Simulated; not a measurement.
# Ag4Na2, r2SCAN: a self-consistent calculation at fixed positions

Program: an electronic-structure code (development build), plane waves with its own PAW datasets. The cell is strained, with displaced atoms. It was generated, and needn't be a real material.

## Input

Lengths are in Å, energies in eV and positions fractional. Keys for the starting density, mixing and convergence are left out.

```yaml
crystal:
  lattice:
    - [-0.044621, 4.145073, 3.980874]
    - [4.087118, -0.033671, 3.969924]
    - [4.077949, 4.124955, -0.024503]
  atoms:
    - { symbol: Ag, position: [0.709935, 0.569418, 0.577175] }
    - { symbol: Ag, position: [0.203048, 0.639424, 0.56506] }
    - { symbol: Ag, position: [0.582875, 0.656451, 0.13293] }
    - { symbol: Ag, position: [0.627459, 0.087592, 0.617916] }
    - { symbol: Na, position: [0.098586, 0.941847, 0.976628] }
    - { symbol: Na, position: [0.263449, 0.27767, 0.236155] }
kpoints:
  mp_grid: { grid: [4, 4, 4], shift: [0.0, 0.5, 0.5] }
magnetization:
  spin_polarized: false
scf:
  occupations: { method: fermi_dirac }
  lower_state_search: "off"
hamiltonian:
  pseudopotentials: { kind: paw }
  xc: r2scan
basis:
  ecutwfc: 500
```

## Result

- Free energy: -33392.2126 eV per cell, -5565.3688 eV per atom (its zero depends on the PAW datasets)
- Energy extrapolated to zero smearing: -33392.1813 eV per cell
- Valence electrons: 94
- k-points at the start of the run: 32
- Spin: not polarised

Electrons near each atom are the smooth valence density's integral over a sphere (radii in Å: Ag 1.40, Na 1.40). The spheres may overlap, only waves up to 11 Å⁻¹ are summed, and the values aren't ionic charges.

| Atom | Electrons |
|---|---|
| Ag 1 | 18.04 |
| Ag 2 | 18.17 |
| Ag 3 | 18.20 |
| Ag 4 | 18.02 |
| Na 5 | 8.28 |
| Na 6 | 8.26 |

Long-wave Fourier components of the smooth valence density, as its integral over the cell times exp(-iG·r), in electrons:

| h k l | d, Å | Re | Im |
|---|---|---|---|
| 1 0 0 | 4.739 | -18.7 | 7.45 |
| 0 1 0 | 4.722 | -14.1 | 19.1 |
| 0 0 1 | 4.710 | -21.5 | 6.17 |
| 1 1 1 | 4.671 | -13.5 | -14.8 |
| 1 0 1 | 4.152 | -5.45 | -3.45 |
| 0 1 1 | 4.104 | 12.1 | 6.93 |
| 1 1 0 | 3.987 | 3.20 | -2.50 |
| 1 -1 0 | 2.938 | 5.70 | -1.02 |
| 1 1 2 | 2.900 | 13.4 | 0.96 |
| 0 1 -1 | 2.881 | 11.7 | -5.74 |
| 1 0 -1 | 2.873 | 12.0 | -9.87 |
| 2 1 1 | 2.871 | 14.2 | 13.2 |
| 1 2 1 | 2.848 | 14.5 | -17.5 |
| 1 -1 1 | 2.501 | 26.5 | -20.8 |

This state isn't known to be the ground state.
